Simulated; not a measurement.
# Sr2Tl2Co, PBE: a self-consistent calculation at fixed positions

Program: an electronic-structure code (development build), plane waves with its own PAW datasets. The cell is a crystal's, with a point defect. It was generated, and needn't be a real material.

## Input

Lengths are in Å, energies in eV and positions fractional. Keys for the starting density, mixing and convergence are left out.

```yaml
crystal:
  lattice:
    - [4.090828, 0.012896, -4.080892]
    - [0.009237, 4.088205, -0.003659]
    - [4.095083, 0.005578, 4.085147]
  atoms:
    - { symbol: Sr, position: [0.987169, 0.023071, 0.010492] }
    - { symbol: Sr, position: [0.477265, 0.006989, 0.482443] }
    - { symbol: Tl, position: [0.00993, 0.481383, 0.520338] }
    - { symbol: Tl, position: [0.500427, 0.489516, 0.990696] }
    - { symbol: Co, position: [0.734308, 0.647353, 0.243916] }
kpoints:
  mp_grid: { grid: [3, 5, 3], shift: [0.5, 0.0, 0.0] }
magnetization:
  spin_polarized: false
scf:
  occupations: { method: fermi_dirac }
  lower_state_search: "off"
hamiltonian:
  pseudopotentials: { kind: paw }
  xc: pbe
basis:
  ecutwfc: 420
```

## Result

- Free energy: -35100.8731 eV per cell, -7020.1746 eV per atom (its zero depends on the PAW datasets)
- Energy extrapolated to zero smearing: -35100.8051 eV per cell
- Valence electrons: 63
- k-points at the start of the run: 23
- Spin: not polarised

Electrons near each atom are the smooth valence density's integral over a sphere (radii in Å: Sr 1.40, Tl 1.40, Co 1.39). The spheres may overlap, only waves up to 11 Å⁻¹ are summed, and the values aren't ionic charges.

| Atom | Electrons |
|---|---|
| Sr 1 | 8.16 |
| Sr 2 | 8.17 |
| Tl 3 | 11.43 |
| Tl 4 | 11.63 |
| Co 5 | 17.34 |

Long-wave Fourier components of the smooth valence density, as its integral over the cell times exp(-iG·r), in electrons:

| h k l | d, Å | Re | Im |
|---|---|---|---|
| 0 0 1 | 5.784 | 0.69 | -15.0 |
| 1 0 0 | 5.778 | -1.51 | 14.5 |
| 1 0 1 | 4.093 | 8.82 | 4.86 |
| 0 1 0 | 4.088 | -14.4 | 8.66 |
| 1 0 -1 | 4.083 | -20.1 | 0.21 |
| 1 1 0 | 3.344 | -9.92 | -9.77 |
| 0 1 1 | 3.341 | 10.4 | 5.93 |
| 0 1 -1 | 3.336 | -11.2 | -5.36 |
| 1 -1 0 | 3.330 | 11.5 | -5.81 |
| 1 1 1 | 2.899 | 13.1 | 9.44 |
| 0 0 2 | 2.892 | 9.24 | -1.49 |
| 1 1 -1 | 2.892 | 29.9 | -8.24 |
| 2 0 0 | 2.889 | 9.53 | -1.36 |
| 1 -1 -1 | 2.886 | 28.5 | 10.7 |

This state isn't known to be the ground state.
